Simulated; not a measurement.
# Ni2Si2, PBEsol: a self-consistent calculation at fixed positions

Program: an electronic-structure code (development build), plane waves with its own PAW datasets. The cell is a crystal's, with a point defect. It was generated, and needn't be a real material.

## Input

Lengths are in Å, energies in eV and positions fractional. Keys for the starting density, mixing and convergence are left out.

```yaml
crystal:
  lattice:
    - [-0.011382, 3.755467, 0.034384]
    - [3.729652, -0.011382, 0.028032]
    - [1.825418, 1.830685, -4.426517]
  atoms:
    - { symbol: Ni, position: [0.715232, 0.224618, 0.525372], spin: 2, spin_axis: [0.55774, -0.68984, -0.46157] }
    - { symbol: Ni, position: [0.2661, 0.74588, 0.512026], spin: 2, spin_axis: [0.75383, 0.64239, -0.13811] }
    - { symbol: Si, position: [0.386151, 0.389055, 0.242191] }
    - { symbol: Si, position: [0.627327, 0.633426, 0.756482] }
kpoints:
  mp_grid: { grid: [5, 5, 4], shift: [0.0, 0.5, 0.0] }
magnetization:
  noncollinear: true
  spin_orbit: false
scf:
  occupations: { method: fermi_dirac }
hamiltonian:
  pseudopotentials: { kind: paw }
  xc: pbesol
basis:
  ecutwfc: 420
```

## Result

- Free energy: -12852.5191 eV per cell, -3213.1298 eV per atom (its zero depends on the PAW datasets)
- Energy extrapolated to zero smearing: -12852.4790 eV per cell
- Valence electrons: 44
- k-points at the start of the run: 51
- Spin: spinor wavefunctions, with every site's spin moment under 0.01 μB

Electrons near each atom are the smooth valence density's integral over a sphere (radii in Å: Ni 1.38, Si 1.40). The spheres may overlap, only waves up to 11 Å⁻¹ are summed, and the values aren't ionic charges.

| Atom | Electrons |
|---|---|
| Ni 1 | 18.26 |
| Ni 2 | 18.25 |
| Si 3 | 3.93 |
| Si 4 | 4.29 |

Long-wave Fourier components of the smooth valence density, as its integral over the cell times exp(-iG·r), in electrons:

| h k l | d, Å | Re | Im |
|---|---|---|---|
| 0 0 1 | 4.457 | -30.9 | 3.69 |
| 1 0 0 | 3.484 | -6.84 | -0.16 |
| 0 1 0 | 3.459 | -0.18 | 0.35 |
| 1 0 1 | 3.438 | 1.33 | -0.14 |
| 0 1 1 | 3.422 | -2.81 | 0.15 |
| 1 -1 0 | 2.654 | -23.9 | 0.93 |
| 1 1 1 | 2.638 | -23.5 | -1.03 |
| 1 0 -1 | 2.351 | 5.21 | 0.82 |
| 0 1 -1 | 2.341 | -1.99 | -0.58 |
| 1 0 2 | 2.309 | -1.27 | 0.28 |
| 0 1 2 | 2.307 | 0.07 | -0.01 |
| 1 1 0 | 2.294 | 22.4 | 3.41 |
| 1 -1 -1 | 2.283 | 22.9 | 1.89 |
| 1 -1 1 | 2.278 | 22.8 | -3.48 |

This state isn't known to be the ground state.
